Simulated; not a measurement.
# Te2S2Lu, r2SCAN: a self-consistent calculation at fixed positions

Program: an electronic-structure code (development build), plane waves with its own PAW datasets. The cell is a crystal's, with a point defect. It was generated, and needn't be a real material.

## Input

Lengths are in Å, energies in eV and positions fractional. Keys for the starting density, mixing and convergence are left out.

```yaml
crystal:
  lattice:
    - [3.870695, -0.033628, 0.016602]
    - [-0.033628, 4.073358, 0.057577]
    - [0.036178, 0.125472, 8.845997]
  atoms:
    - { symbol: Te, position: [0.989241, 0.53023, 0.622073] }
    - { symbol: Te, position: [0.609057, 0.039967, 0.359903] }
    - { symbol: S, position: [0.05783, 0.02254, 0.008929] }
    - { symbol: S, position: [0.519186, 0.513838, 0.006077] }
    - { symbol: Lu, position: [0.522096, 0.004483, 0.702882] }
kpoints:
  mp_grid: { grid: [5, 5, 2], shift: [0.0, 0.0, 0.5] }
magnetization:
  spin_polarized: false
scf:
  occupations: { method: methfessel_paxton, width: 0.0157 }
  lower_state_search: "off"
hamiltonian:
  pseudopotentials: { kind: paw }
  xc: r2scan
basis:
  ecutwfc: 500
```

## Result

- Free energy: -30545.7406 eV per cell, -6109.1481 eV per atom (its zero depends on the PAW datasets)
- Energy extrapolated to zero smearing: -30545.7406 eV per cell
- Valence electrons: 69
- k-points at the start of the run: 25
- Spin: not polarised

Electrons near each atom are the smooth valence density's integral over a sphere (radii in Å: Te 1.40, S 1.32, Lu 1.40). The spheres may overlap, only waves up to 11 Å⁻¹ are summed, and the values aren't ionic charges.

| Atom | Electrons |
|---|---|
| Te 1 | 14.29 |
| Te 2 | 13.89 |
| S 3 | 4.93 |
| S 4 | 4.92 |
| Lu 5 | 22.86 |

Long-wave Fourier components of the smooth valence density, as its integral over the cell times exp(-iG·r), in electrons:

| h k l | d, Å | Re | Im |
|---|---|---|---|
| 0 0 1 | 8.843 | -16.1 | 20.8 |
| 0 0 2 | 4.421 | -10.7 | -12.5 |
| 0 1 0 | 4.072 | 19.5 | -1.41 |
| 1 0 0 | 3.870 | -16.8 | 9.75 |
| 0 1 1 | 3.739 | -7.72 | 2.65 |
| 0 1 -1 | 3.659 | -1.58 | -2.26 |
| 1 0 1 | 3.557 | 4.99 | -10.3 |
| 1 0 -1 | 3.534 | 0.72 | -2.33 |
| 0 1 2 | 3.038 | -12.5 | 9.28 |
| 0 1 -2 | 2.954 | -19.7 | -7.53 |
| 0 0 3 | 2.948 | 32.1 | -8.78 |
| 1 0 2 | 2.925 | 11.5 | -10.4 |
| 1 0 -2 | 2.900 | 18.9 | 3.15 |
| 1 -1 0 | 2.829 | -28.5 | 2.71 |

This state isn't known to be the ground state.
